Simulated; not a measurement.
# Pt24Na12, a composed functional: a self-consistent calculation at fixed positions

Program: an electronic-structure code (development build), plane waves with its own PAW datasets. The cell is a slab in vacuum. It was generated, and needn't be a real material.

## Input

Lengths are in Å, energies in eV and positions fractional. Keys for the starting density, mixing and convergence are left out.

```yaml
crystal:
  lattice:
    - [5.316837, 0.0, 0.0]
    - [-0.113939, 5.235963, 0.0]
    - [0.0, 0.0, 35.66498]
  atoms:
    - { symbol: Pt, position: [0.552065, 0.401742, 0.015395] }
    - { symbol: Pt, position: [0.134579, 0.829893, 0.119505] }
    - { symbol: Pt, position: [0.61466, 0.315564, 0.2316] }
    - { symbol: Pt, position: [0.129175, 0.713659, 0.337989] }
    - { symbol: Pt, position: [0.651563, 0.162417, 0.449139] }
    - { symbol: Pt, position: [0.156455, 0.606854, 0.552137] }
    - { symbol: Pt, position: [0.848625, 0.645076, 0.06361] }
    - { symbol: Pt, position: [0.374825, 0.084082, 0.172999] }
    - { symbol: Pt, position: [0.878006, 0.50354, 0.288452] }
    - { symbol: Pt, position: [0.390895, 0.947149, 0.391748] }
    - { symbol: Pt, position: [0.942156, 0.376586, 0.495667] }
    - { symbol: Pt, position: [0.416815, 0.845546, 0.604594] }
    - { symbol: Pt, position: [0.034379, 0.419228, 0.013859] }
    - { symbol: Pt, position: [0.558607, 0.865747, 0.12791] }
    - { symbol: Pt, position: [0.124997, 0.297953, 0.231652] }
    - { symbol: Pt, position: [0.603989, 0.762642, 0.349336] }
    - { symbol: Pt, position: [0.135779, 0.176164, 0.451381] }
    - { symbol: Pt, position: [0.670688, 0.577097, 0.562138] }
    - { symbol: Pt, position: [0.808861, 0.140006, 0.069754] }
    - { symbol: Pt, position: [0.317527, 0.588124, 0.173607] }
    - { symbol: Pt, position: [0.874843, 0.02444, 0.288839] }
    - { symbol: Pt, position: [0.372566, 0.429844, 0.392649] }
    - { symbol: Pt, position: [0.91557, 0.898344, 0.503348] }
    - { symbol: Pt, position: [0.459566, 0.287874, 0.610006] }
    - { symbol: Na, position: [0.301116, 0.919044, 0.040768] }
    - { symbol: Na, position: [0.840747, 0.345777, 0.146926] }
    - { symbol: Na, position: [0.405719, 0.794664, 0.260135] }
    - { symbol: Na, position: [0.906334, 0.224297, 0.36911] }
    - { symbol: Na, position: [0.392476, 0.651137, 0.476635] }
    - { symbol: Na, position: [0.947171, 0.084597, 0.580056] }
    - { symbol: Na, position: [0.320758, 0.358644, 0.097482] }
    - { symbol: Na, position: [0.836807, 0.838099, 0.204184] }
    - { symbol: Na, position: [0.38459, 0.228642, 0.309136] }
    - { symbol: Na, position: [0.911096, 0.68773, 0.417963] }
    - { symbol: Na, position: [0.440153, 0.120407, 0.532607] }
    - { symbol: Na, position: [0.956993, 0.518563, 0.636571] }
kpoints:
  mp_grid: { grid: [4, 4, 1], shift: [0.0, 0.5, 0.0] }
magnetization:
  spin_polarized: false
scf:
  occupations: { method: gaussian, width: 0.1122 }
  lower_state_search: "off"
hamiltonian:
  pseudopotentials: { kind: paw }
  xc: { exchange: { pbe: 0.21, rpw86: 0.79 }, correlation: pbe }
basis:
  ecutwfc: 420
```

## Result

- Free energy: -319957.2440 eV per cell, -8887.7012 eV per atom (its zero depends on the PAW datasets)
- Energy extrapolated to zero smearing: -319957.1714 eV per cell
- Valence electrons: 540
- k-points at the start of the run: 8
- Spin: not polarised

Electrons near each atom are the smooth valence density's integral over a sphere (radii in Å: Pt 1.40, Na 1.40). The spheres may overlap, only waves up to 11 Å⁻¹ are summed, and the values aren't ionic charges.

| Atom | Electrons |
|---|---|
| Pt 1 | 16.87 |
| Pt 2 | 17.26 |
| Pt 3 | 16.99 |
| Pt 4 | 17.10 |
| Pt 5 | 17.06 |
| Pt 6 | 17.04 |
| Pt 7 | 17.13 |
| Pt 8 | 17.39 |
| Pt 9 | 17.14 |
| Pt 10 | 17.54 |
| Pt 11 | 17.52 |
| Pt 12 | 17.14 |
| Pt 13 | 17.00 |
| Pt 14 | 17.53 |
| Pt 15 | 16.99 |
| Pt 16 | 17.45 |
| Pt 17 | 17.45 |
| Pt 18 | 17.08 |
| Pt 19 | 16.93 |
| Pt 20 | 17.12 |
| Pt 21 | 16.98 |
| Pt 22 | 17.05 |
| Pt 23 | 17.05 |
| Pt 24 | 17.08 |
| Na 25 | 8.36 |
| Na 26 | 8.38 |
| Na 27 | 8.36 |
| Na 28 | 8.42 |
| Na 29 | 8.39 |
| Na 30 | 8.42 |
| Na 31 | 8.43 |
| Na 32 | 8.36 |
| Na 33 | 8.40 |
| Na 34 | 8.40 |
| Na 35 | 8.43 |
| Na 36 | 8.23 |

Long-wave Fourier components of the smooth valence density, as its integral over the cell times exp(-iG·r), in electrons:

| h k l | d, Å | Re | Im |
|---|---|---|---|
| 0 0 1 | 35.665 | -98.4 | -213 |
| 0 0 2 | 17.832 | 75.3 | -78.2 |
| 0 0 3 | 11.888 | -12.9 | -7.93 |
| 0 0 4 | 8.916 | -12.3 | -64.5 |
| 0 0 5 | 7.133 | 32.2 | -10.6 |
| 0 0 6 | 5.944 | -7.86 | -7.36 |
| 1 0 0 | 5.316 | -2.84 | -6.26 |
| 1 0 1 | 5.258 | -2.45 | 5.42 |
| 1 0 -1 | 5.258 | 5.56 | 11.1 |
| 0 1 0 | 5.236 | -20.8 | -11.7 |
| 0 1 1 | 5.180 | -11.7 | -14.2 |
| 0 1 -1 | 5.180 | -5.75 | 7.36 |
| 0 0 7 | 5.095 | 13.5 | -39.8 |
| 1 0 2 | 5.094 | 11.7 | 24.1 |

This state isn't known to be the ground state.
